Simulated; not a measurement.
# Zn2FSb2, a composed functional: a self-consistent calculation at fixed positions

Program: an electronic-structure code (development build), plane waves with its own PAW datasets. The cell is a known structure type with other elements put in, then strained and with its atoms displaced. It was generated, and needn't be a real material.

## Input

Lengths are in Å, energies in eV and positions fractional. Keys for the starting density, mixing and convergence are left out.

```yaml
crystal:
  lattice:
    - [2.047214, 3.472088, 0.020372]
    - [-2.118757, 3.513394, 0.089603]
    - [-0.118709, 0.108871, 7.248323]
  atoms:
    - { symbol: Zn, position: [0.344344, 0.322262, 0.642631] }
    - { symbol: Zn, position: [0.637876, 0.653092, 0.354496] }
    - { symbol: F, position: [0.004349, 0.989544, 0.991906] }
    - { symbol: Sb, position: [0.336577, 0.325203, 0.281633] }
    - { symbol: Sb, position: [0.652233, 0.682737, 0.727897] }
kpoints:
  mp_grid: { grid: [3, 3, 2], shift: [0, 0, 0] }
magnetization:
  spin_polarized: false
scf:
  occupations: { method: fermi_dirac }
hamiltonian:
  pseudopotentials: { kind: paw }
  xc:
    exchange: pbe
    correlation: pbe
    exx: { coeff: 0.361, omega: 0.269 }
basis:
  ecutwfc: 420
```

## Result

The hybrid ran on the mesh above. Its free energy and density were then corrected to a 5×5×3 mesh, by adding the change that a PBE run showed between the two meshes.

- Free energy: -20423.6793 eV per cell, -4084.7359 eV per atom (its zero depends on the PAW datasets)
- Valence electrons: 61
- k-points at the start of the run: 10
- Spin: not polarised

Electrons near each atom are the smooth valence density's integral over a sphere (radii in Å: Zn 1.40, F 0.96, Sb 1.40). The spheres may overlap, only waves up to 11 Å⁻¹ are summed, and the values aren't ionic charges.

| Atom | Electrons |
|---|---|
| Zn 1 | 11.69 |
| Zn 2 | 11.71 |
| F 3 | 6.66 |
| Sb 4 | 13.28 |
| Sb 5 | 13.16 |

Long-wave Fourier components of the smooth valence density, as its integral over the cell times exp(-iG·r), in electrons:

| h k l | d, Å | Re | Im |
|---|---|---|---|
| 0 0 1 | 7.243 | -11.4 | 0.34 |
| 0 0 2 | 3.621 | -17.5 | 1.67 |
| 0 1 0 | 3.607 | -11.9 | -0.17 |
| 1 0 0 | 3.546 | -15.9 | -1.21 |
| 1 1 0 | 3.491 | -11.0 | -0.75 |
| 0 1 1 | 3.287 | 7.98 | 3.05 |
| 1 0 -1 | 3.200 | 18.4 | 0.44 |
| 1 1 1 | 3.183 | 14.5 | -1.05 |
| 0 1 -1 | 3.174 | 17.2 | -0.28 |
| 1 0 1 | 3.169 | 9.69 | 1.20 |
| 1 1 -1 | 3.108 | 8.51 | 1.44 |
| 0 1 2 | 2.614 | 5.08 | -1.17 |
| 1 1 2 | 2.552 | 23.0 | 2.87 |
| 1 0 -2 | 2.549 | 22.6 | 0.21 |

This state isn't known to be the ground state.
